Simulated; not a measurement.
# AgSbLi2, a composed functional: a self-consistent calculation at fixed positions

Program: an electronic-structure code (development build), plane waves with its own PAW datasets. The cell matches entry 1509445 of the Crystallography Open Database, at 1.045 times its volume per atom.

## Input

Lengths are in Å, energies in eV and positions fractional. Keys for the starting density, mixing and convergence are left out.

```yaml
crystal:
  lattice:
    - [0.0, 3.340283, 3.340283]
    - [3.340283, 0.0, 3.340283]
    - [3.340283, 3.340283, 0.0]
  atoms:
    - { symbol: Ag, position: [0.75, 0.75, 0.75] }
    - { symbol: Sb, position: [0.0, 0.0, 0.0] }
    - { symbol: Li, position: [0.25, 0.25, 0.25] }
    - { symbol: Li, position: [0.5, 0.5, 0.5] }
kpoints:
  mp_grid: { grid: [5, 5, 5], shift: [0.0, 0.0, 0.0] }
magnetization:
  spin_polarized: false
scf:
  occupations: { method: tetrahedron }
  lower_state_search: "off"
hamiltonian:
  pseudopotentials: { kind: paw }
  xc: { exchange: b88, correlation: pbe }
basis:
  ecutwfc: 420
```

## Result

- Free energy: -14525.8447 eV per cell, -3631.4612 eV per atom (its zero depends on the PAW datasets)
- Valence electrons: 40
- k-points at the start of the run: 10
- Spin: not polarised

Electrons near each atom are the smooth valence density's integral over a sphere (radii in Å: Ag 1.40, Sb 1.40, Li 1.40). The spheres may overlap, only waves up to 11 Å⁻¹ are summed, and the values aren't ionic charges.

| Atom | Electrons |
|---|---|
| Ag 1 | 18.08 |
| Sb 2 | 13.19 |
| Li 3 | 2.63 |
| Li 4 | 2.54 |

Long-wave Fourier components of the smooth valence density, as its integral over the cell times exp(-iG·r), in electrons:

| h k l | d, Å | Re | Im |
|---|---|---|---|
| 1 1 1 | 3.857 | 8.62 | -12.6 |
| 0 0 1 | 3.857 | 8.62 | 12.6 |
| 0 1 0 | 3.857 | 8.62 | 12.6 |
| 1 0 0 | 3.857 | 8.62 | 12.6 |
| 0 1 1 | 3.340 | -3.90 | 0.00 |
| 1 0 1 | 3.340 | -3.90 | 0.00 |
| 1 1 0 | 3.340 | -3.90 | 0.00 |
| 1 2 1 | 2.362 | 20.4 | 0.00 |
| 2 1 1 | 2.362 | 20.4 | 0.00 |
| 0 1 -1 | 2.362 | 20.4 | 0.00 |
| 1 0 -1 | 2.362 | 20.4 | 0.00 |
| 1 1 2 | 2.362 | 20.4 | 0.00 |
| 1 -1 0 | 2.362 | 20.4 | 0.00 |
| 2 2 1 | 2.014 | 4.36 | 6.92 |

This state isn't known to be the ground state.
